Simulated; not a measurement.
# Ge4Rh4Y4, LDA with spin-orbit coupling: a self-consistent calculation at fixed positions

Program: an electronic-structure code (development build), plane waves with its own PAW datasets. The cell is a known structure type with other elements put in, then strained and with its atoms displaced. It was generated, and needn't be a real material.

## Input

Lengths are in Å, energies in eV and positions fractional. Keys for the starting density, mixing and convergence are left out.

```yaml
crystal:
  lattice:
    - [6.790564, 0.028348, -0.065511]
    - [0.0176, 4.108459, 0.122657]
    - [-0.070888, 0.213774, 7.293207]
  atoms:
    - { symbol: Ge, position: [0.861983, 0.260052, 0.564844] }
    - { symbol: Ge, position: [0.644382, 0.760795, 0.06122] }
    - { symbol: Ge, position: [0.333058, 0.239559, 0.940893] }
    - { symbol: Ge, position: [0.169631, 0.743118, 0.415324] }
    - { symbol: Rh, position: [0.214366, 0.26418, 0.623527] }
    - { symbol: Rh, position: [0.292196, 0.752855, 0.119724] }
    - { symbol: Rh, position: [0.71974, 0.247205, 0.866464] }
    - { symbol: Rh, position: [0.784171, 0.753557, 0.377776] }
    - { symbol: "Y", position: [0.013853, 0.26211, 0.203549] }
    - { symbol: "Y", position: [0.495454, 0.761755, 0.715238] }
    - { symbol: "Y", position: [0.504109, 0.269893, 0.307535] }
    - { symbol: "Y", position: [0.987118, 0.736539, 0.81562] }
kpoints:
  mp_grid: { grid: [3, 5, 3], shift: [0.0, 0.5, 0.5] }
magnetization:
  noncollinear: true
  spin_orbit: true
scf:
  occupations: { method: fermi_dirac, width: 0.0326 }
hamiltonian:
  pseudopotentials: { kind: paw_fr }
  xc: lda
basis:
  ecutwfc: 420
```

## Result

- Free energy: -56979.8742 eV per cell, -4748.3229 eV per atom (its zero depends on the PAW datasets)
- Energy extrapolated to zero smearing: -56979.8660 eV per cell
- Valence electrons: 168
- k-points at the start of the run: 23
- Spin: spinor wavefunctions, with every site's spin moment under 0.01 μB

Electrons near each atom are the smooth valence density's integral over a sphere (radii in Å: Ge 1.40, Rh 1.40, Y 1.40). The spheres may overlap, only waves up to 11 Å⁻¹ are summed, and the values aren't ionic charges.

| Atom | Electrons |
|---|---|
| Ge 1 | 13.49 |
| Ge 2 | 13.47 |
| Ge 3 | 13.48 |
| Ge 4 | 13.47 |
| Rh 5 | 16.62 |
| Rh 6 | 16.81 |
| Rh 7 | 16.65 |
| Rh 8 | 16.59 |
| Y 9 | 9.14 |
| Y 10 | 9.15 |
| Y 11 | 9.14 |
| Y 12 | 9.13 |

Long-wave Fourier components of the smooth valence density, as its integral over the cell times exp(-iG·r), in electrons:

| h k l | d, Å | Re | Im |
|---|---|---|---|
| 0 0 1 | 7.282 | 1.58 | -0.57 |
| 1 0 0 | 6.789 | -0.09 | -2.24 |
| 1 0 -1 | 5.016 | -20.5 | -1.76 |
| 1 0 1 | 4.918 | -26.2 | -0.32 |
| 0 1 0 | 4.103 | -1.63 | 0.10 |
| 0 1 1 | 3.669 | 31.3 | 3.04 |
| 0 0 2 | 3.641 | 7.58 | 4.10 |
| 1 1 0 | 3.526 | -3.25 | -2.87 |
| 1 -1 0 | 3.497 | -1.45 | 5.13 |
| 0 1 -1 | 3.487 | -24.8 | 2.57 |
| 2 0 0 | 3.395 | -33.7 | 1.70 |
| 1 0 -2 | 3.236 | 20.2 | -2.22 |
| 1 -1 -1 | 3.230 | -0.43 | -0.14 |
| 1 1 1 | 3.225 | 1.22 | -3.00 |

This state isn't known to be the ground state.
